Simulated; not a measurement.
# Ni2Hf4, a composed functional: a self-consistent calculation at fixed positions

Program: an electronic-structure code (development build), plane waves with its own PAW datasets. The cell is strained, with displaced atoms. It was generated, and needn't be a real material.

## Input

Lengths are in Å, energies in eV and positions fractional. Keys for the starting density, mixing and convergence are left out.

```yaml
crystal:
  lattice:
    - [-3.161722, 3.073303, 2.587743]
    - [3.314034, -3.215894, 2.947388]
    - [3.050121, 3.104293, -2.761638]
  atoms:
    - { symbol: Ni, position: [0.264916, 0.268464, 0.028828], spin: 2.0 }
    - { symbol: Ni, position: [0.739916, 0.760993, 0.990107], spin: 2.0 }
    - { symbol: Hf, position: [0.664426, 0.13945, 0.819206] }
    - { symbol: Hf, position: [0.199055, 0.352061, 0.504856] }
    - { symbol: Hf, position: [0.327224, 0.838369, 0.166326] }
    - { symbol: Hf, position: [0.849, 0.662273, 0.49793] }
kpoints:
  mp_grid: { grid: [5, 4, 4], shift: [0, 0, 0] }
magnetization:
  spin_polarized: true
scf:
  occupations: { method: cold, width: 0.014 }
hamiltonian:
  pseudopotentials: { kind: paw }
  xc:
    exchange: pbe
    correlation: pbe
    exx: { coeff: 0.339, omega: 0.23 }
basis:
  ecutwfc: 420
```

## Result

- Free energy: -74562.0355 eV per cell, -12427.0059 eV per atom (its zero depends on the PAW datasets)
- Energy extrapolated to zero smearing: -74562.0354 eV per cell
- Valence electrons: 140
- k-points at the start of the run: 42
- Spin: collinear
- Total spin moment of the cell: about 0.1 μB

Electrons near each atom are the smooth valence density's integral over a sphere (radii in Å: Ni 1.38, Hf 1.40). The spheres may overlap, only waves up to 11 Å⁻¹ are summed, and the values aren't ionic charges. The spin moments are the program's own, from other spheres that don't overlap.

| Atom | Electrons | Spin moment, μB |
|---|---|---|
| Ni 1 | 17.99 | 0.54 |
| Ni 2 | 18.03 | 0.43 |
| Hf 3 | 23.97 | -0.05 |
| Hf 4 | 24.01 | -0.11 |
| Hf 5 | 23.95 | -0.04 |
| Hf 6 | 23.96 | -0.10 |

Long-wave Fourier components of the smooth valence density, as its integral over the cell times exp(-iG·r), in electrons:

| h k l | d, Å | Re | Im |
|---|---|---|---|
| 1 -1 0 | 4.502 | 9.57 | 2.11 |
| 0 0 1 | 4.354 | 8.34 | -0.59 |
| 0 1 0 | 4.287 | 0.22 | 2.84 |
| 0 1 -1 | 4.226 | 6.99 | -1.35 |
| 1 0 -1 | 4.059 | 4.54 | 2.39 |
| 1 0 0 | 4.011 | -4.05 | -3.28 |
| 1 -1 -1 | 3.177 | -1.67 | 6.64 |
| 1 -1 1 | 3.084 | -10.1 | 2.49 |
| 1 1 -1 | 2.761 | 38.2 | -3.13 |
| 1 -2 0 | 2.623 | -51.4 | 4.40 |
| 1 -2 1 | 2.582 | 45.3 | -2.43 |
| 0 1 1 | 2.513 | 43.7 | 3.04 |
| 0 1 -2 | 2.476 | -40.2 | 1.20 |
| 2 -1 -1 | 2.469 | -48.2 | 8.47 |

This state isn't known to be the ground state.
